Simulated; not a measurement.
# Ag4S4C4N4, r2SCAN: a self-consistent calculation at fixed positions

Program: an electronic-structure code (development build), plane waves with its own PAW datasets. The cell is strained, with displaced atoms. It was generated, and needn't be a real material.

## Input

Lengths are in Å, energies in eV and positions fractional. Keys for the starting density, mixing and convergence are left out.

```yaml
crystal:
  lattice:
    - [4.268547, 4.009918, -0.042021]
    - [4.348667, -4.097992, 0.187662]
    - [0.39043, 0.229803, -8.275877]
  atoms:
    - { symbol: Ag, position: [0.463712, 0.749677, 0.91999] }
    - { symbol: Ag, position: [0.234791, 0.558344, 0.601768] }
    - { symbol: Ag, position: [0.538265, 0.253141, 0.100553] }
    - { symbol: Ag, position: [0.760636, 0.465321, 0.415792] }
    - { symbol: S, position: [0.687837, 0.752612, 0.186835] }
    - { symbol: S, position: [0.229547, 0.301177, 0.318643] }
    - { symbol: S, position: [0.288115, 0.241053, 0.809037] }
    - { symbol: S, position: [0.760769, 0.704166, 0.690133] }
    - { symbol: C, position: [0.958005, 0.758005, 0.100409] }
    - { symbol: C, position: [0.241364, 0.034151, 0.393511] }
    - { symbol: C, position: [0.054671, 0.25605, 0.893841] }
    - { symbol: C, position: [0.754704, 0.976025, 0.611009] }
    - { symbol: "N", position: [0.155097, 0.743935, 0.039809] }
    - { symbol: "N", position: [0.249521, 0.87717, 0.463858] }
    - { symbol: "N", position: [0.866753, 0.272702, 0.936632] }
    - { symbol: "N", position: [0.727165, 0.159075, 0.548114] }
kpoints:
  mp_grid: { grid: [3, 3, 2], shift: [0.5, 0.5, 0.5] }
magnetization:
  spin_polarized: false
scf:
  occupations: { method: fermi_dirac }
  lower_state_search: "off"
hamiltonian:
  pseudopotentials: { kind: paw }
  xc: r2scan
basis:
  ecutwfc: 500
```

## Result

- Free energy: -36579.6963 eV per cell, -2286.2310 eV per atom (its zero depends on the PAW datasets)
- Energy extrapolated to zero smearing: -36579.6963 eV per cell
- Valence electrons: 136
- k-points at the start of the run: 9
- Spin: not polarised

Electrons near each atom are the smooth valence density's integral over a sphere (radii in Å: Ag 1.40, S 1.32, C 1.06, N 1.02). The spheres may overlap, only waves up to 11 Å⁻¹ are summed, and the values aren't ionic charges.

| Atom | Electrons |
|---|---|
| Ag 1 | 18.12 |
| Ag 2 | 17.92 |
| Ag 3 | 17.92 |
| Ag 4 | 17.97 |
| S 5 | 5.56 |
| S 6 | 5.55 |
| S 7 | 5.98 |
| S 8 | 5.49 |
| C 9 | 4.53 |
| C 10 | 4.96 |
| C 11 | 5.27 |
| C 12 | 4.46 |
| N 13 | 5.24 |
| N 14 | 5.46 |
| N 15 | 5.42 |
| N 16 | 5.18 |

Long-wave Fourier components of the smooth valence density, as the integral over the cell of the density times exp(-iG·r), in electrons:

| h k l | d, Å | Re | Im |
|---|---|---|---|
| 0 0 1 | 8.271 | 0.14 | 1.11 |
| 0 1 0 | 5.966 | -23.6 | 1.51 |
| 1 0 0 | 5.835 | -20.3 | -0.66 |
| 1 0 1 | 4.913 | -5.32 | 1.41 |
| 0 1 -1 | 4.885 | 30.0 | 1.59 |
| 0 1 1 | 4.794 | 1.21 | -0.17 |
| 1 0 -1 | 4.635 | -33.2 | -3.98 |
| 1 1 0 | 4.306 | 7.97 | -2.20 |
| 0 0 2 | 4.136 | 29.8 | -2.22 |
| 1 -1 0 | 4.048 | -13.8 | -1.30 |
| 1 1 1 | 3.869 | -0.55 | 0.33 |
| 1 1 -1 | 3.772 | 1.15 | -0.84 |
| 1 -1 1 | 3.720 | -30.4 | 1.56 |
| 1 -1 -1 | 3.558 | 36.5 | 5.73 |

This state isn't known to be the ground state.
